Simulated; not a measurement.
# Ca2Cu2F8Cl, a composed functional: a self-consistent calculation at fixed positions

Program: an electronic-structure code (development build), plane waves with its own PAW datasets. The cell is a crystal's, with a point defect. It was generated, and needn't be a real material.

## Input

Lengths are in Å, energies in eV and positions fractional. Keys for the starting density, mixing and convergence are left out.

```yaml
crystal:
  lattice:
    - [0.250493, 5.373105, -0.049612]
    - [5.556451, 0.250493, 0.054513]
    - [2.851159, 2.859409, -5.441265]
  atoms:
    - { symbol: Ca, position: [0.253407, 0.273745, 0.475764] }
    - { symbol: Ca, position: [0.757434, 0.759447, 0.484764] }
    - { symbol: Cu, position: [0.496552, 0.992557, 0.020808] }
    - { symbol: Cu, position: [0.998879, 0.49293, 0.009063] }
    - { symbol: F, position: [0.800322, 0.28577, 0.750704] }
    - { symbol: F, position: [0.314716, 0.473568, 0.75096] }
    - { symbol: F, position: [0.437487, 0.921009, 0.787056] }
    - { symbol: F, position: [0.962694, 0.815707, 0.744624] }
    - { symbol: F, position: [0.709565, 0.538313, 0.251191] }
    - { symbol: F, position: [0.174226, 0.664361, 0.268042] }
    - { symbol: F, position: [0.02968, 0.171769, 0.259257] }
    - { symbol: F, position: [0.537401, 0.049116, 0.259545] }
    - { symbol: Cl, position: [0.937911, 0.12718, 0.946481] }
kpoints:
  mp_grid: { grid: [4, 4, 4], shift: [0.0, 0.0, 0.0] }
magnetization:
  spin_polarized: false
scf:
  occupations: { method: fermi_dirac }
  lower_state_search: "off"
hamiltonian:
  pseudopotentials: { kind: paw }
  xc: { exchange: r2scan, correlation: pbesol }
basis:
  ecutwfc: 500
```

## Result

- Free energy: -24504.5298 eV per cell, -1884.9638 eV per atom (its zero depends on the PAW datasets)
- Energy extrapolated to zero smearing: -24504.4175 eV per cell
- Valence electrons: 121
- k-points at the start of the run: 36
- Spin: not polarised

Electrons near each atom are the smooth valence density's integral over a sphere (radii in Å: Ca 1.40, Cu 1.40, F 0.96, Cl 1.28). The spheres may overlap, only waves up to 11 Å⁻¹ are summed, and the values aren't ionic charges.

| Atom | Electrons |
|---|---|
| Ca 1 | 8.52 |
| Ca 2 | 8.44 |
| Cu 3 | 18.83 |
| Cu 4 | 19.41 |
| F 5 | 6.84 |
| F 6 | 6.78 |
| F 7 | 6.74 |
| F 8 | 6.74 |
| F 9 | 6.80 |
| F 10 | 6.79 |
| F 11 | 6.77 |
| F 12 | 6.82 |
| Cl 13 | 6.70 |

Long-wave Fourier components of the smooth valence density, as its integral over the cell times exp(-iG·r), in electrons:

| h k l | d, Å | Re | Im |
|---|---|---|---|
| 0 0 1 | 5.442 | 23.5 | -3.48 |
| 0 1 0 | 4.978 | 3.26 | -2.39 |
| 0 1 1 | 4.895 | 3.71 | -2.46 |
| 1 0 1 | 4.843 | 3.21 | 2.89 |
| 1 0 0 | 4.769 | 6.12 | 1.54 |
| 1 1 1 | 4.040 | -22.8 | 2.87 |
| 1 -1 0 | 3.685 | -27.0 | 6.66 |
| 1 1 0 | 3.244 | -34.7 | -1.11 |
| 1 1 2 | 3.243 | -39.9 | 1.25 |
| 1 -1 1 | 3.090 | -42.7 | 5.77 |
| 0 1 -1 | 3.064 | 5.07 | -2.71 |
| 1 0 2 | 3.031 | 3.49 | 2.84 |
| 1 -1 -1 | 3.013 | -36.6 | 0.87 |
| 0 1 2 | 3.006 | 2.54 | -1.02 |

This state isn't known to be the ground state.
